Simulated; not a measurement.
# CeO6B2, PBE +U: a self-consistent calculation at fixed positions

Program: an electronic-structure code (development build), plane waves with its own PAW datasets. The cell is a crystal's, with a point defect. It was generated, and needn't be a real material.

## Input

Lengths are in Å, energies in eV and positions fractional. Keys for the starting density, mixing and convergence are left out.

```yaml
crystal:
  lattice:
    - [6.442066, -0.228702, -0.016535]
    - [-0.183598, 5.064765, 0.106929]
    - [-1.282117, 0.128407, 3.946601]
  atoms:
    - { symbol: Ce, position: [0.225775, 0.749054, 0.385504], spin: 1.0 }
    - { symbol: O, position: [0.373625, 0.246056, 0.30523] }
    - { symbol: O, position: [0.625975, 0.742163, 0.695207] }
    - { symbol: B, position: [0.211445, 0.249888, 0.004493] }
    - { symbol: B, position: [0.776712, 0.73775, 0.983322] }
    - { symbol: O, position: [0.178609, 0.011757, 0.846078] }
    - { symbol: O, position: [0.818183, 0.513005, 0.160578] }
    - { symbol: O, position: [0.82107, 0.982935, 0.165476] }
    - { symbol: O, position: [0.169961, 0.479732, 0.841876] }
kpoints:
  mp_grid: { grid: [3, 4, 5], shift: [0.5, 0.0, 0.5] }
magnetization:
  spin_polarized: true
scf:
  occupations: { method: gaussian, width: 0.0536 }
hamiltonian:
  pseudopotentials: { kind: paw }
  xc: pbe
  hubbard:
    projectors: atomic
    sites: [{ species: Ce, l: f, u: 4.54, j: 0.5 }]
    double_counting: amf
basis:
  ecutwfc: 420
```

## Result

- Free energy: -10294.1058 eV per cell, -1143.7895 eV per atom (its zero depends on the PAW datasets)
- Energy extrapolated to zero smearing: -10294.1033 eV per cell
- Valence electrons: 54
- k-points at the start of the run: 31
- Spin: collinear
- Total spin moment of the cell: about -2.0 μB

Electrons near each atom are the smooth valence density's integral over a sphere (radii in Å: Ce 1.40, O 0.95, B 1.15). The spheres may overlap, only waves up to 11 Å⁻¹ are summed, and the values aren't ionic charges. The spin moments are the program's own, from other spheres that don't overlap.

| Atom | Electrons | Spin moment, μB |
|---|---|---|
| Ce 1 | 9.19 | 0.85 |
| O 2 | 5.70 | -0.28 |
| O 3 | 5.77 | -0.32 |
| B 4 | 5.73 | 0.01 |
| B 5 | 5.75 | 0.01 |
| O 6 | 5.77 | -0.20 |
| O 7 | 5.68 | -0.37 |
| O 8 | 5.49 | -0.58 |
| O 9 | 5.87 | -0.12 |

Eigenvalues of the Hubbard occupation matrices (spin up; spin down):

- Ce 1 4f: 0.01 0.01 0.02 0.03 0.04 0.06 0.93; 0.01 0.02 0.02 0.03 0.03 0.04 0.07

Long-wave Fourier components of the smooth valence density, as its integral over the cell times exp(-iG·r), in electrons:

| h k l | d, Å | Re | Im |
|---|---|---|---|
| 1 0 0 | 6.115 | 4.30 | -8.68 |
| 0 1 0 | 5.052 | -0.38 | 7.83 |
| 1 -1 0 | 4.005 | 5.62 | -1.51 |
| 0 0 1 | 3.941 | 5.83 | -4.28 |
| 1 0 -1 | 3.908 | 2.99 | 4.87 |
| 1 1 0 | 3.793 | -5.89 | 0.27 |
| 1 -1 -1 | 3.213 | 12.0 | -3.04 |
| 0 1 1 | 3.172 | -4.13 | -4.16 |
| 2 0 0 | 3.057 | -18.0 | -2.22 |
| 0 1 -1 | 3.046 | 3.93 | -3.09 |
| 1 1 -1 | 2.982 | -11.6 | 2.22 |
| 1 0 1 | 2.926 | 10.6 | 2.67 |
| 2 0 -1 | 2.886 | -23.4 | -2.93 |
| 2 -1 0 | 2.682 | -7.47 | 4.23 |

This state isn't known to be the ground state. An open f shell has many self-consistent states, and a run often ends in a higher one.
